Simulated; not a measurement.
# Cs2Cl5Ru, a composed functional: a self-consistent calculation at fixed positions

Program: an electronic-structure code (development build), plane waves with its own PAW datasets. The cell is a crystal's, with a point defect. It was generated, and needn't be a real material.

## Input

Lengths are in Å, energies in eV and positions fractional. Keys for the starting density, mixing and convergence are left out.

```yaml
crystal:
  lattice:
    - [0.012274, 4.872621, 4.886842]
    - [5.151003, -0.197082, 5.096198]
    - [5.072138, 5.003111, -0.118216]
  atoms:
    - { symbol: Cs, position: [0.239454, 0.245355, 0.261784] }
    - { symbol: Cs, position: [0.762172, 0.736378, 0.763991] }
    - { symbol: Cl, position: [0.76713, 0.224175, 0.233725] }
    - { symbol: Cl, position: [0.217972, 0.788351, 0.780615] }
    - { symbol: Cl, position: [0.758895, 0.221904, 0.77454] }
    - { symbol: Cl, position: [0.22926, 0.239458, 0.770124] }
    - { symbol: Cl, position: [0.74643, 0.788668, 0.238649] }
    - { symbol: Ru, position: [0.980269, 0.023854, 0.994648] }
kpoints:
  mp_grid: { grid: [3, 3, 3], shift: [0.0, 0.5, 0.5] }
magnetization:
  spin_polarized: false
scf:
  occupations: { method: fermi_dirac }
  lower_state_search: "off"
hamiltonian:
  pseudopotentials: { kind: paw }
  xc: { exchange: rpbe, correlation: pbe }
total_charge: -1
basis:
  ecutwfc: 420
```

## Result

- Free energy: -22667.5071 eV per cell, -2833.4384 eV per atom (its zero depends on the PAW datasets)
- Energy extrapolated to zero smearing: -22667.4867 eV per cell
- Valence electrons: 70
- k-points at the start of the run: 14
- Spin: not polarised

Electrons near each atom are the smooth valence density's integral over a sphere (radii in Å: Cs 1.40, Cl 1.28, Ru 1.40). The spheres may overlap, only waves up to 11 Å⁻¹ are summed, and the values aren't ionic charges.

| Atom | Electrons |
|---|---|
| Cs 1 | 6.73 |
| Cs 2 | 6.73 |
| Cl 3 | 6.38 |
| Cl 4 | 6.35 |
| Cl 5 | 6.36 |
| Cl 6 | 6.32 |
| Cl 7 | 6.31 |
| Ru 8 | 15.51 |

Long-wave Fourier components of the smooth valence density, as its integral over the cell times exp(-iG·r), in electrons:

| h k l | d, Å | Re | Im |
|---|---|---|---|
| 0 1 0 | 6.034 | 18.7 | -8.39 |
| 0 0 1 | 5.912 | 17.7 | 6.38 |
| 1 1 1 | 5.726 | 16.8 | 6.03 |
| 1 0 0 | 5.708 | 17.2 | 7.82 |
| 0 1 1 | 5.104 | 7.46 | -1.52 |
| 1 1 0 | 5.042 | 7.14 | -0.07 |
| 1 0 1 | 5.028 | 18.5 | 4.81 |
| 0 1 -1 | 3.682 | 15.5 | -1.83 |
| 1 2 1 | 3.619 | 6.85 | 1.03 |
| 1 -1 0 | 3.604 | 15.0 | 4.32 |
| 1 1 2 | 3.560 | 15.3 | 0.54 |
| 1 0 -1 | 3.557 | 6.30 | 0.35 |
| 2 1 1 | 3.450 | 14.3 | 1.36 |
| 1 2 0 | 3.117 | 9.98 | -5.12 |

This state isn't known to be the ground state.
